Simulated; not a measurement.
# Ce2Cr2Ge6, PBE: a self-consistent calculation at fixed positions

Program: an electronic-structure code (development build), plane waves with its own PAW datasets. The cell is strained, with displaced atoms. It was generated, and needn't be a real material.

## Input

Lengths are in Å, energies in eV and positions fractional. Keys for the starting density, mixing and convergence are left out.

```yaml
crystal:
  lattice:
    - [5.828843, 0.177275, -0.190649]
    - [-2.760897, 5.476331, 0.223284]
    - [-0.177387, 0.137477, 5.571163]
  atoms:
    - { symbol: Ce, position: [0.341481, 0.670914, 0.706755] }
    - { symbol: Ce, position: [0.68746, 0.357196, 0.240588] }
    - { symbol: Cr, position: [0.972191, 0.989167, 0.019507] }
    - { symbol: Cr, position: [0.019771, 0.033032, 0.509301] }
    - { symbol: Ge, position: [0.242175, 0.397662, 0.273828] }
    - { symbol: Ge, position: [0.788033, 0.167171, 0.762172] }
    - { symbol: Ge, position: [0.591825, 0.77729, 0.238831] }
    - { symbol: Ge, position: [0.804283, 0.614342, 0.740781] }
    - { symbol: Ge, position: [0.195957, 0.824, 0.267831] }
    - { symbol: Ge, position: [0.38782, 0.220489, 0.719691] }
kpoints:
  mp_grid: { grid: [4, 3, 3], shift: [0.0, 0.5, 0.5] }
magnetization:
  spin_polarized: false
scf:
  occupations: { method: fermi_dirac }
  lower_state_search: "off"
hamiltonian:
  pseudopotentials: { kind: paw }
  xc: pbe
basis:
  ecutwfc: 420
```

## Result

- Free energy: -45678.1740 eV per cell, -4567.8174 eV per atom (its zero depends on the PAW datasets)
- Energy extrapolated to zero smearing: -45677.9343 eV per cell
- Valence electrons: 136
- k-points at the start of the run: 19
- Spin: not polarised

Electrons near each atom are the smooth valence density's integral over a sphere (radii in Å: Ce 1.40, Cr 1.40, Ge 1.40). The spheres may overlap, only waves up to 11 Å⁻¹ are summed, and the values aren't ionic charges.

| Atom | Electrons |
|---|---|
| Ce 1 | 9.47 |
| Ce 2 | 9.47 |
| Cr 3 | 13.65 |
| Cr 4 | 13.74 |
| Ge 5 | 13.28 |
| Ge 6 | 13.32 |
| Ge 7 | 13.29 |
| Ge 8 | 13.11 |
| Ge 9 | 13.30 |
| Ge 10 | 13.27 |

Long-wave Fourier components of the smooth valence density, as its integral over the cell times exp(-iG·r), in electrons:

| h k l | d, Å | Re | Im |
|---|---|---|---|
| 0 0 1 | 5.557 | -6.40 | -1.12 |
| 0 1 0 | 5.552 | 11.5 | 0.26 |
| 1 0 0 | 5.282 | 8.29 | -0.25 |
| 1 -1 0 | 5.026 | 20.8 | 1.32 |
| 0 1 1 | 4.031 | 18.7 | 4.18 |
| 1 0 -1 | 3.900 | 18.6 | 8.53 |
| 1 -1 -1 | 3.886 | -13.1 | 3.47 |
| 0 1 -1 | 3.832 | -14.4 | 1.19 |
| 1 0 1 | 3.761 | -16.5 | 11.2 |
| 1 -1 1 | 3.587 | 11.3 | -0.28 |
| 1 1 0 | 3.211 | 18.7 | 0.62 |
| 1 -2 0 | 3.040 | 9.85 | 6.21 |
| 2 -1 0 | 2.906 | 10.5 | -6.46 |
| 1 1 1 | 2.789 | -3.78 | -0.75 |

This state isn't known to be the ground state.
